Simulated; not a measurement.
# Cu2S4SnFe, r2SCAN +U: a self-consistent calculation at fixed positions

Program: an electronic-structure code (development build), plane waves with its own PAW datasets. The cell is strained, with displaced atoms. It was generated, and needn't be a real material.

## Input

Lengths are in Å, energies in eV and positions fractional. Keys for the starting density, mixing and convergence are left out.

```yaml
crystal:
  lattice:
    - [5.359368, 0.044236, -0.029865]
    - [0.044236, 5.305693, 0.039235]
    - [-0.029865, 0.039235, 5.327753]
  atoms:
    - { symbol: Cu, position: [0.013257, 0.526316, 0.521955] }
    - { symbol: Cu, position: [0.498403, 0.991952, 0.495203] }
    - { symbol: S, position: [0.276898, 0.215288, 0.25557] }
    - { symbol: S, position: [0.304003, 0.749803, 0.77528] }
    - { symbol: S, position: [0.727711, 0.72707, 0.25516] }
    - { symbol: S, position: [0.729262, 0.248071, 0.754305] }
    - { symbol: Sn, position: [0.997105, 0.019731, 0.012265] }
    - { symbol: Fe, position: [0.473983, 0.502336, 0.03082] }
kpoints:
  mp_grid: { grid: [4, 4, 4], shift: [0.5, 0.0, 0.5] }
magnetization:
  spin_polarized: true
scf:
  occupations: { method: fermi_dirac, width: 0.1229 }
hamiltonian:
  pseudopotentials: { kind: paw }
  xc: r2scan
  hubbard:
    projectors: all-electron-ortho-atomic
    sites:
      - { species: Cu, l: d, u_eff: 5.5 }
      - { species: Fe, l: d, u_eff: 4.71 }
basis:
  ecutwfc: 500
```

## Result

- Free energy: -27410.2537 eV per cell, -3426.2817 eV per atom (its zero depends on the PAW datasets)
- Energy extrapolated to zero smearing: -27410.2532 eV per cell
- Valence electrons: 92
- k-points at the start of the run: 32
- Spin: collinear
- Total spin moment of the cell: about 4.0 μB

Electrons near each atom are the smooth valence density's integral over a sphere (radii in Å: Cu 1.40, S 1.32, Sn 1.40, Fe 1.40). The spheres may overlap, only waves up to 11 Å⁻¹ are summed, and the values aren't ionic charges. The spin moments are the program's own, from other spheres that don't overlap.

| Atom | Electrons | Spin moment, μB |
|---|---|---|
| Cu 1 | 18.49 | 0.03 |
| Cu 2 | 19.12 | 0.03 |
| S 3 | 5.78 | 0.02 |
| S 4 | 5.66 | 0.04 |
| S 5 | 5.58 | 0.04 |
| S 6 | 5.52 | 0.03 |
| Sn 7 | 12.50 | 0.01 |
| Fe 8 | 15.88 | 3.22 |

Long-wave Fourier components of the smooth valence density, as the integral over the cell of the density times exp(-iG·r), in electrons:

| h k l | d, Å | Re | Im |
|---|---|---|---|
| 1 0 0 | 5.359 | -6.19 | -3.44 |
| 0 0 1 | 5.327 | -8.84 | -1.74 |
| 0 1 0 | 5.305 | -2.24 | 2.64 |
| 1 1 0 | 3.802 | -9.59 | 1.93 |
| 1 0 -1 | 3.800 | -2.34 | -4.59 |
| 0 1 1 | 3.787 | -3.63 | -5.09 |
| 1 0 1 | 3.757 | -3.18 | 2.99 |
| 1 -1 0 | 3.739 | -10.1 | 2.34 |
| 0 1 -1 | 3.731 | -3.02 | -2.74 |
| 1 1 1 | 3.098 | 48.4 | 4.53 |
| 1 1 -1 | 3.091 | 49.8 | -8.54 |
| 1 -1 -1 | 3.087 | 49.0 | 19.1 |
| 1 -1 1 | 3.034 | 46.6 | -10.9 |
| 2 0 0 | 2.679 | 37.1 | 2.60 |

This state isn't known to be the ground state.
